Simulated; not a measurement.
# Gd4P8, PBE: a self-consistent calculation at fixed positions

Program: an electronic-structure code (development build), plane waves with its own PAW datasets. The cell is a known structure type with other elements put in, then strained and with its atoms displaced. It was generated, and needn't be a real material.

## Input

Lengths are in Å, energies in eV and positions fractional. Keys for the starting density, mixing and convergence are left out.

```yaml
crystal:
  lattice:
    - [6.743827, -0.000127, -0.006057]
    - [-6.9e-05, 3.648628, 0.001005]
    - [-0.008153, 0.002502, 9.092077]
  atoms:
    - { symbol: Gd, position: [0.296049, 0.309291, 0.17221] }
    - { symbol: Gd, position: [0.219155, 0.714182, 0.667656] }
    - { symbol: Gd, position: [0.749342, 0.215795, 0.327308] }
    - { symbol: Gd, position: [0.714209, 0.74665, 0.84826] }
    - { symbol: P, position: [0.886199, 0.238672, 0.653563] }
    - { symbol: P, position: [0.571449, 0.73825, 0.153901] }
    - { symbol: P, position: [0.412535, 0.281478, 0.866406] }
    - { symbol: P, position: [0.076726, 0.758665, 0.363641] }
    - { symbol: P, position: [0.905976, 0.222812, 0.043996] }
    - { symbol: P, position: [0.610304, 0.741754, 0.552474] }
    - { symbol: P, position: [0.347474, 0.24987, 0.444131] }
    - { symbol: P, position: [0.085727, 0.680789, 0.939252] }
kpoints:
  mp_grid: { grid: [3, 5, 2], shift: [0.5, 0.0, 0.5] }
magnetization:
  spin_polarized: false
scf:
  occupations: { method: fermi_dirac }
  lower_state_search: "off"
hamiltonian:
  pseudopotentials: { kind: paw }
  xc: pbe
basis:
  ecutwfc: 420
```

## Result

- Free energy: -43354.7149 eV per cell, -3612.8929 eV per atom (its zero depends on the PAW datasets)
- Energy extrapolated to zero smearing: -43353.3131 eV per cell
- Valence electrons: 112
- k-points at the start of the run: 15
- Spin: not polarised

Electrons near each atom are the smooth valence density's integral over a sphere (radii in Å: Gd 1.40, P 1.39). The spheres may overlap, only waves up to 11 Å⁻¹ are summed, and the values aren't ionic charges.

| Atom | Electrons |
|---|---|
| Gd 1 | 16.19 |
| Gd 2 | 16.03 |
| Gd 3 | 16.03 |
| Gd 4 | 16.11 |
| P 5 | 4.39 |
| P 6 | 4.69 |
| P 7 | 4.48 |
| P 8 | 4.41 |
| P 9 | 4.60 |
| P 10 | 4.39 |
| P 11 | 4.53 |
| P 12 | 4.66 |

Long-wave Fourier components of the smooth valence density, as its integral over the cell times exp(-iG·r), in electrons:

| h k l | d, Å | Re | Im |
|---|---|---|---|
| 0 0 1 | 9.092 | 1.54 | -1.09 |
| 1 0 0 | 6.744 | -4.21 | 0.44 |
| 1 0 -1 | 5.421 | -2.91 | -1.81 |
| 1 0 1 | 5.412 | -2.22 | 6.14 |
| 0 0 2 | 4.546 | -20.4 | 2.11 |
| 1 0 -2 | 3.773 | 35.5 | 1.81 |
| 1 0 2 | 3.766 | -30.3 | 0.48 |
| 0 1 0 | 3.649 | -6.02 | 0.67 |
| 0 1 1 | 3.387 | -37.6 | -0.89 |
| 0 1 -1 | 3.385 | 31.6 | 2.25 |
| 2 0 0 | 3.372 | -36.6 | -2.49 |
| 1 -1 0 | 3.209 | 0.92 | 6.95 |
| 1 1 0 | 3.209 | 1.27 | 11.6 |
| 2 0 -1 | 3.163 | -7.19 | 2.27 |

This state isn't known to be the ground state.
